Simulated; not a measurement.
# Rb3Ga9, PBE: a self-consistent calculation at fixed positions

Program: an electronic-structure code (development build), plane waves with its own PAW datasets. The cell is a known structure type with other elements put in, then strained and with its atoms displaced. It was generated, and needn't be a real material.

## Input

Lengths are in Å, energies in eV and positions fractional. Keys for the starting density, mixing and convergence are left out.

```yaml
crystal:
  lattice:
    - [0.000538, 6.329323, 0.007052]
    - [6.32223, 0.000538, -0.012864]
    - [3.177309, 3.156199, -7.848303]
  atoms:
    - { symbol: Rb, position: [0.005874, 0.010826, 0.995823] }
    - { symbol: Ga, position: [0.602882, 0.305037, 0.782814] }
    - { symbol: Ga, position: [0.705045, 0.394147, 0.210846] }
    - { symbol: Ga, position: [0.607475, 0.904059, 0.787056] }
    - { symbol: Ga, position: [0.091718, 0.399593, 0.217366] }
    - { symbol: Ga, position: [0.51232, 0.507419, 0.992448] }
    - { symbol: Ga, position: [0.774059, 0.562142, 0.449401] }
    - { symbol: Ga, position: [0.439691, 0.223202, 0.542133] }
    - { symbol: Ga, position: [0.764928, 0.988712, 0.439432] }
    - { symbol: Ga, position: [0.01951, 0.220686, 0.560048] }
    - { symbol: Rb, position: [0.355665, 0.861542, 0.270206] }
    - { symbol: Rb, position: [0.131008, 0.627622, 0.737616] }
kpoints:
  mp_grid: { grid: [3, 3, 3], shift: [0.0, 0.0, 0.5] }
magnetization:
  spin_polarized: false
scf:
  occupations: { method: fermi_dirac }
  lower_state_search: "off"
hamiltonian:
  pseudopotentials: { kind: paw }
  xc: pbe
basis:
  ecutwfc: 420
```

## Result

- Free energy: -43850.8772 eV per cell, -3654.2398 eV per atom (its zero depends on the PAW datasets)
- Energy extrapolated to zero smearing: -43850.8384 eV per cell
- Valence electrons: 144
- k-points at the start of the run: 14
- Spin: not polarised

Electrons near each atom are the smooth valence density's integral over a sphere (radii in Å: Rb 1.40, Ga 1.40). The spheres may overlap, only waves up to 11 Å⁻¹ are summed, and the values aren't ionic charges.

| Atom | Electrons |
|---|---|
| Rb 1 | 7.47 |
| Ga 2 | 12.00 |
| Ga 3 | 12.03 |
| Ga 4 | 11.99 |
| Ga 5 | 11.96 |
| Ga 6 | 12.06 |
| Ga 7 | 11.95 |
| Ga 8 | 11.98 |
| Ga 9 | 11.93 |
| Ga 10 | 11.91 |
| Rb 11 | 7.47 |
| Rb 12 | 7.49 |

Long-wave Fourier components of the smooth valence density, as the integral over the cell of the density times exp(-iG·r), in electrons:

| h k l | d, Å | Re | Im |
|---|---|---|---|
| 0 0 1 | 7.845 | -16.8 | 0.20 |
| 1 0 0 | 5.874 | -12.5 | 26.5 |
| 0 1 1 | 5.872 | -12.2 | 26.1 |
| 1 0 1 | 5.865 | -10.4 | -25.2 |
| 0 1 0 | 5.856 | -13.0 | -25.6 |
| 1 1 1 | 4.473 | 3.44 | -1.45 |
| 1 -1 0 | 4.473 | 0.51 | -0.25 |
| 0 1 2 | 4.038 | -11.1 | 4.27 |
| 1 0 -1 | 4.036 | -9.81 | 5.67 |
| 1 0 2 | 4.027 | -13.3 | -6.70 |
| 0 1 -1 | 4.022 | -11.3 | -2.96 |
| 0 0 2 | 3.923 | -0.05 | 2.55 |
| 1 -1 -1 | 3.893 | 5.29 | -1.93 |
| 1 1 2 | 3.888 | 1.38 | -1.85 |

This state isn't known to be the ground state.
